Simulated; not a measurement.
# AgSb2F12, r2SCAN: a self-consistent calculation at fixed positions

Program: an electronic-structure code (development build), plane waves with its own PAW datasets. The cell is a known structure type with other elements put in, at an estimated volume, with no exact symmetry. It was generated, and needn't be a real material.

## Input

Lengths are in Å, energies in eV and positions fractional. Keys for the starting density, mixing and convergence are left out.

```yaml
crystal:
  lattice:
    - [5.17080748, 0.02517427, 0.04141859]
    - [2.28601269, 4.99045391, -0.0244038]
    - [0.22688002, 2.23904755, 8.5277819]
  atoms:
    - { symbol: Ag, position: [0.490528, 0.502159, 0.501328] }
    - { symbol: Sb, position: [0.735901, 0.006318, 0.229907] }
    - { symbol: Sb, position: [0.276006, 0.974913, 0.769067] }
    - { symbol: F, position: [0.348916, 0.224605, 0.229169] }
    - { symbol: F, position: [0.664327, 0.758596, 0.774479] }
    - { symbol: F, position: [0.772164, 0.219901, 0.368486] }
    - { symbol: F, position: [0.225903, 0.766119, 0.631415] }
    - { symbol: F, position: [0.695881, 0.772593, 0.131036] }
    - { symbol: F, position: [0.310137, 0.230163, 0.870387] }
    - { symbol: F, position: [0.79484, 0.23945, 0.05863] }
    - { symbol: F, position: [0.2008, 0.76762, 0.940818] }
    - { symbol: F, position: [0.69324, 0.761874, 0.436723] }
    - { symbol: F, position: [0.312933, 0.218041, 0.574211] }
    - { symbol: F, position: [0.12283, 0.777361, 0.297902] }
    - { symbol: F, position: [0.874803, 0.192286, 0.719432] }
kpoints:
  mp_grid: { grid: [4, 4, 2], shift: [0.5, 0.5, 0.0] }
magnetization:
  spin_polarized: false
scf:
  occupations: { method: fermi_dirac, width: 0.0907 }
  lower_state_search: "off"
hamiltonian:
  pseudopotentials: { kind: paw }
  xc: r2scan
basis:
  ecutwfc: 500
```

## Result

- Free energy: -30317.4069 eV per cell, -2021.1605 eV per atom (its zero depends on the PAW datasets)
- Energy extrapolated to zero smearing: -30317.3508 eV per cell
- Valence electrons: 133
- k-points at the start of the run: 16
- Spin: not polarised

Electrons near each atom are the smooth valence density's integral over a sphere (radii in Å: Ag 1.40, Sb 1.40, F 0.96). The spheres may overlap, only waves up to 11 Å⁻¹ are summed, and the values aren't ionic charges.

| Atom | Electrons |
|---|---|
| Ag 1 | 17.89 |
| Sb 2 | 14.44 |
| Sb 3 | 14.34 |
| F 4 | 6.77 |
| F 5 | 6.77 |
| F 6 | 6.76 |
| F 7 | 6.77 |
| F 8 | 6.80 |
| F 9 | 6.74 |
| F 10 | 6.76 |
| F 11 | 6.79 |
| F 12 | 6.73 |
| F 13 | 6.76 |
| F 14 | 6.78 |
| F 15 | 6.76 |

Long-wave Fourier components of the smooth valence density, as the integral over the cell of the density times exp(-iG·r), in electrons:

| h k l | d, Å | Re | Im |
|---|---|---|---|
| 0 0 1 | 8.545 | -15.3 | 0.74 |
| 0 1 0 | 4.827 | 18.0 | 2.01 |
| 0 1 1 | 4.729 | 14.9 | -0.81 |
| 1 0 0 | 4.678 | -19.8 | -0.21 |
| 1 1 0 | 4.429 | 14.6 | 2.00 |
| 0 0 2 | 4.272 | -13.2 | 0.61 |
| 1 0 -1 | 4.237 | -14.0 | 2.03 |
| 1 1 1 | 4.208 | 14.9 | 0.05 |
| 1 0 1 | 3.981 | 42.4 | 0.70 |
| 0 1 -1 | 3.820 | 17.6 | -1.29 |
| 1 1 -1 | 3.704 | -39.6 | -2.05 |
| 0 1 2 | 3.679 | -38.2 | -0.34 |
| 1 1 2 | 3.346 | 17.0 | 0.57 |
| 1 0 -2 | 3.278 | -16.5 | -1.99 |

This state isn't known to be the ground state.
